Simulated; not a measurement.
# Nb2Br8, PBE0: a self-consistent calculation at fixed positions

Program: an electronic-structure code (development build), plane waves with its own PAW datasets. The cell is strained, with displaced atoms. It was generated, and needn't be a real material.

## Input

Lengths are in Å, energies in eV and positions fractional. Keys for the starting density, mixing and convergence are left out.

```yaml
crystal:
  lattice:
    - [-0.177694, 7.340599, 0.143515]
    - [4.250799, -3.678891, 4.494929]
    - [4.507183, 3.465822, -4.556224]
  atoms:
    - { symbol: Nb, position: [0.223443, 0.028527, 0.003704] }
    - { symbol: Nb, position: [0.781356, 0.002082, 0.981567] }
    - { symbol: Br, position: [0.186652, 0.240275, 0.827466] }
    - { symbol: Br, position: [0.797859, 0.754155, 0.170867] }
    - { symbol: Br, position: [0.284228, 0.744615, 0.693758] }
    - { symbol: Br, position: [0.222371, 0.271618, 0.347597] }
    - { symbol: Br, position: [0.691479, 0.255212, 0.317471] }
    - { symbol: Br, position: [0.756172, 0.737077, 0.678482] }
    - { symbol: Br, position: [0.689788, 0.247735, 0.840333] }
    - { symbol: Br, position: [0.309481, 0.780482, 0.150953] }
kpoints:
  mp_grid: { grid: [2, 2, 2], shift: [0, 0, 0] }
magnetization:
  spin_polarized: false
scf:
  occupations: { method: fermi_dirac }
hamiltonian:
  pseudopotentials: { kind: paw }
  xc: pbe0
basis:
  ecutwfc: 420
```

## Result

The hybrid ran on the mesh above. Its free energy and density were then corrected to a 3×3×3 mesh, by adding the change that a PBE run showed between the two meshes.

- Free energy: -31395.6593 eV per cell, -3139.5659 eV per atom (its zero depends on the PAW datasets)
- Valence electrons: 82
- k-points at the start of the run: 8
- Spin: not polarised

Electrons near each atom are the smooth valence density's integral over a sphere (radii in Å: Nb 1.40, Br 1.40). The spheres may overlap, only waves up to 11 Å⁻¹ are summed, and the values aren't ionic charges.

| Atom | Electrons |
|---|---|
| Nb 1 | 11.05 |
| Nb 2 | 11.08 |
| Br 3 | 6.29 |
| Br 4 | 6.11 |
| Br 5 | 6.05 |
| Br 6 | 6.04 |
| Br 7 | 6.05 |
| Br 8 | 6.07 |
| Br 9 | 6.09 |
| Br 10 | 6.10 |

Long-wave Fourier components of the smooth valence density, as its integral over the cell times exp(-iG·r), in electrons:

| h k l | d, Å | Re | Im |
|---|---|---|---|
| 0 0 1 | 6.505 | 23.2 | 1.74 |
| 0 1 0 | 6.171 | 21.3 | -2.05 |
| 1 0 0 | 5.843 | 1.49 | -0.04 |
| 1 -1 0 | 5.749 | 5.35 | 0.03 |
| 1 -1 1 | 5.622 | -0.07 | 0.13 |
| 1 0 1 | 5.492 | 3.21 | 0.93 |
| 0 1 -1 | 4.593 | 20.8 | -1.04 |
| 0 1 1 | 4.369 | 18.0 | -0.01 |
| 1 0 -1 | 3.709 | 3.48 | -0.31 |
| 2 -1 1 | 3.665 | -14.4 | -1.55 |
| 1 -1 -1 | 3.624 | 4.77 | -0.41 |
| 1 -1 2 | 3.530 | 2.48 | 1.16 |
| 1 1 0 | 3.517 | 1.18 | -0.91 |
| 1 -2 1 | 3.479 | 3.46 | 2.15 |

This state isn't known to be the ground state.
